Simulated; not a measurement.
# N4C2Fe2, r2SCAN with spin-orbit coupling: a self-consistent calculation at fixed positions

Program: an electronic-structure code (development build), plane waves with its own PAW datasets. The cell is a known structure type with other elements put in, at an estimated volume. It was generated, and needn't be a real material.

## Input

Lengths are in Å, energies in eV and positions fractional. Keys for the starting density, mixing and convergence are left out.

```yaml
crystal:
  lattice:
    - [2.929515, 0.0, 0.0]
    - [1.464757, -3.024547, 0.0]
    - [0.0, 0.0, -9.203871]
  atoms:
    - { symbol: "N", position: [0.3826, 0.2348, 0.6185] }
    - { symbol: "N", position: [0.6174, 0.7652, 0.1185] }
    - { symbol: "N", position: [0.6174, 0.7652, 0.3815] }
    - { symbol: "N", position: [0.3826, 0.2348, 0.8815] }
    - { symbol: C, position: [0.3889, 0.2222, 0.75] }
    - { symbol: C, position: [0.6111, 0.7778, 0.25] }
    - { symbol: Fe, position: [0.0, 0.0, 0.0], spin: 4, spin_axis: [0.0, 0.0, -1.0] }
    - { symbol: Fe, position: [0.0, 0.0, 0.5], spin: 4, spin_axis: [0.0, 0.0, -1.0] }
kpoints:
  mp_grid: { grid: [7, 6, 2], shift: [0.0, 0.0, 0.5] }
magnetization:
  noncollinear: true
  spin_orbit: true
scf:
  occupations: { method: gaussian, width: 0.1412 }
hamiltonian:
  pseudopotentials: { kind: paw_fr }
  xc: r2scan
basis:
  ecutwfc: 500
```

## Result

- Free energy: -11009.9975 eV per cell, -1376.2497 eV per atom (its zero depends on the PAW datasets)
- Energy extrapolated to zero smearing: -11009.9826 eV per cell
- Valence electrons: 60
- k-points at the start of the run: 22
- Spin: spinor wavefunctions
- Total spin moment of the cell: about (0.0, 0.0, -6.0) μB

Electrons near each atom are the smooth valence density's integral over a sphere (radii in Å: N 1.02, C 1.06, Fe 1.40). The spheres may overlap, only waves up to 11 Å⁻¹ are summed, and the values aren't ionic charges. The spin moments are the program's own, under a smooth weight round each atom that overlaps its neighbours', so an atom can show some of a neighbour's spin and they needn't add up to the total.

| Atom | Electrons | Spin moment (x, y, z), μB |
|---|---|---|
| N 1 | 5.51 | 0.00, 0.00, -0.29 |
| N 2 | 5.51 | 0.00, 0.00, -0.29 |
| N 3 | 5.51 | 0.00, 0.00, -0.29 |
| N 4 | 5.51 | 0.00, 0.00, -0.29 |
| C 5 | 5.38 | 0.00, 0.00, -0.10 |
| C 6 | 5.38 | 0.00, 0.00, -0.10 |
| Fe 7 | 16.05 | 0.00, 0.00, -2.65 |
| Fe 8 | 16.05 | 0.00, 0.00, -2.65 |

Long-wave Fourier components of the smooth valence density, as the integral over the cell of the density times exp(-iG·r), in electrons:

| h k l | d, Å | Re | Im |
|---|---|---|---|
| 0 0 2 | 4.602 | 22.6 | 0.00 |
| 0 1 0 | 3.025 | 24.9 | 0.00 |
| 0 1 1 | 2.873 | 13.0 | 0.00 |
| 0 1 -1 | 2.873 | -13.0 | 0.00 |
| 1 0 0 | 2.637 | 9.09 | 0.00 |
| 1 1 0 | 2.637 | 9.09 | 0.00 |
| 1 0 1 | 2.535 | 7.60 | 0.00 |
| 1 0 -1 | 2.535 | -7.60 | 0.00 |
| 1 1 1 | 2.535 | -7.60 | 0.00 |
| 1 1 -1 | 2.535 | 7.60 | 0.00 |
| 0 1 2 | 2.527 | 20.0 | 0.00 |
| 0 1 -2 | 2.527 | 20.0 | 0.00 |
| 0 0 4 | 2.301 | 11.7 | 0.00 |
| 1 0 2 | 2.288 | 20.7 | 0.00 |

A later search on this cell and these settings reached a lower state, so the state above isn't the ground state.
